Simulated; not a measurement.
# Ce4As4Pd4, a composed functional: a self-consistent calculation at fixed positions

Program: an electronic-structure code (development build), plane waves with its own PAW datasets. The cell is a known structure type with other elements put in, then strained and with its atoms displaced. It was generated, and needn't be a real material.

## Input

Lengths are in Å, energies in eV and positions fractional. Keys for the starting density, mixing and convergence are left out.

```yaml
crystal:
  lattice:
    - [7.49919, -0.010307, -0.047386]
    - [-0.005893, 4.314224, 0.010865]
    - [-0.046318, 0.018575, 7.334979]
  atoms:
    - { symbol: Ce, position: [0.979756, 0.254261, 0.724319] }
    - { symbol: Ce, position: [0.512137, 0.727784, 0.22471] }
    - { symbol: Ce, position: [0.499531, 0.264675, 0.771987] }
    - { symbol: Ce, position: [0.9983, 0.744599, 0.27162] }
    - { symbol: As, position: [0.224504, 0.25072, 0.092592] }
    - { symbol: As, position: [0.259055, 0.733307, 0.596057] }
    - { symbol: As, position: [0.747449, 0.241361, 0.416727] }
    - { symbol: As, position: [0.767059, 0.75932, 0.910446] }
    - { symbol: Pd, position: [0.273603, 0.23266, 0.424655] }
    - { symbol: Pd, position: [0.207243, 0.753037, 0.918473] }
    - { symbol: Pd, position: [0.789623, 0.253945, 0.075235] }
    - { symbol: Pd, position: [0.728534, 0.731635, 0.587625] }
kpoints:
  mp_grid: { grid: [3, 4, 3], shift: [0.0, 0.5, 0.5] }
magnetization:
  spin_polarized: false
scf:
  occupations: { method: fermi_dirac }
  lower_state_search: "off"
hamiltonian:
  pseudopotentials: { kind: paw }
  xc:
    exchange: { pbe: { weight: 1.0, kappa: 0.696, mu: 0.1947 } }
    correlation: pbe
basis:
  ecutwfc: 420
```

## Result

- Free energy: -73381.6758 eV per cell, -6115.1396 eV per atom (its zero depends on the PAW datasets)
- Energy extrapolated to zero smearing: -73381.2181 eV per cell
- Valence electrons: 180
- k-points at the start of the run: 18
- Spin: not polarised

Electrons near each atom are the smooth valence density's integral over a sphere (radii in Å: Ce 1.40, As 1.40, Pd 1.40). The spheres may overlap, only waves up to 11 Å⁻¹ are summed, and the values aren't ionic charges.

| Atom | Electrons |
|---|---|
| Ce 1 | 9.45 |
| Ce 2 | 9.35 |
| Ce 3 | 9.38 |
| Ce 4 | 9.42 |
| As 5 | 14.36 |
| As 6 | 14.40 |
| As 7 | 14.42 |
| As 8 | 14.50 |
| Pd 9 | 17.52 |
| Pd 10 | 17.55 |
| Pd 11 | 17.57 |
| Pd 12 | 17.62 |

Long-wave Fourier components of the smooth valence density, as its integral over the cell times exp(-iG·r), in electrons:

| h k l | d, Å | Re | Im |
|---|---|---|---|
| 1 0 0 | 7.499 | 6.50 | 2.34 |
| 0 0 1 | 7.335 | 0.20 | 2.42 |
| 1 0 -1 | 5.277 | 10.7 | 1.10 |
| 1 0 1 | 5.211 | 8.18 | -0.17 |
| 0 1 0 | 4.314 | -2.28 | -0.14 |
| 2 0 0 | 3.749 | -69.3 | 0.47 |
| 1 -1 0 | 3.744 | 1.25 | -0.60 |
| 1 1 0 | 3.735 | 1.10 | -1.66 |
| 0 1 1 | 3.727 | -25.0 | -0.26 |
| 0 1 -1 | 3.710 | 26.6 | 2.70 |
| 0 0 2 | 3.667 | 24.3 | -1.98 |
| 2 0 -1 | 3.356 | -0.76 | -0.75 |
| 1 -1 -1 | 3.349 | -8.40 | 2.65 |
| 1 1 -1 | 3.331 | 10.0 | -0.73 |

This state isn't known to be the ground state.
